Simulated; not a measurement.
# H2Sm2Ti, r2SCAN0: a self-consistent calculation at fixed positions

Program: an electronic-structure code (development build), plane waves with its own PAW datasets. The cell is a known structure type with other elements put in, at an estimated volume. It was generated, and needn't be a real material.

## Input

Lengths are in Å, energies in eV and positions fractional. Keys for the starting density, mixing and convergence are left out.

```yaml
crystal:
  lattice:
    - [1.908835, 3.306197, 0.0]
    - [-1.908835, 3.306197, 0.0]
    - [0.0, 0.0, 6.26319]
  atoms:
    - { symbol: H, position: [0.3333, 0.3334, 0.607] }
    - { symbol: H, position: [0.6667, 0.6666, 0.393] }
    - { symbol: Sm, position: [0.3333, 0.3334, 0.2265] }
    - { symbol: Sm, position: [0.6667, 0.6666, 0.7735] }
    - { symbol: Ti, position: [0.0, 0.0, 0.0] }
kpoints:
  mp_grid: { grid: [3, 3, 2], shift: [0, 0, 0] }
magnetization:
  spin_polarized: false
scf:
  occupations: { method: fermi_dirac }
hamiltonian:
  pseudopotentials: { kind: paw }
  xc: r2scan0
basis:
  ecutwfc: 500
```

## Result

The hybrid ran on the mesh above. Its free energy and density were then corrected to a 5×5×3 mesh, by adding the change that an r2SCAN run showed between the two meshes.

- Free energy: -19030.8922 eV per cell, -3806.1784 eV per atom (its zero depends on the PAW datasets)
- Valence electrons: 46
- k-points at the start of the run: 8
- Spin: not polarised

Electrons near each atom are the smooth valence density's integral over a sphere (radii in Å: H 0.66, Sm 1.40, Ti 1.40). The spheres may overlap, only waves up to 11 Å⁻¹ are summed, and the values aren't ionic charges.

| Atom | Electrons |
|---|---|
| H 1 | 0.65 |
| H 2 | 0.65 |
| Sm 3 | 14.00 |
| Sm 4 | 14.00 |
| Ti 5 | 11.35 |

Long-wave Fourier components of the smooth valence density, as its integral over the cell times exp(-iG·r), in electrons:

| h k l | d, Å | Re | Im |
|---|---|---|---|
| 0 0 1 | 6.263 | 13.1 | 0.00 |
| 0 1 0 | 3.306 | -2.53 | 0.00 |
| 1 0 0 | 3.306 | -2.50 | 0.00 |
| 1 1 0 | 3.306 | -2.50 | 0.00 |
| 0 0 2 | 3.132 | -9.35 | 0.00 |
| 0 1 1 | 2.924 | -7.21 | 0.00 |
| 0 1 -1 | 2.924 | 20.1 | 0.00 |
| 1 0 1 | 2.924 | -7.29 | 0.00 |
| 1 0 -1 | 2.924 | 20.1 | 0.00 |
| 1 1 1 | 2.924 | 20.1 | 0.00 |
| 1 1 -1 | 2.924 | -7.29 | 0.00 |
| 0 1 2 | 2.274 | 7.36 | 0.00 |
| 0 1 -2 | 2.274 | 15.5 | 0.00 |
| 1 0 2 | 2.274 | 7.34 | 0.00 |

This state isn't known to be the ground state.
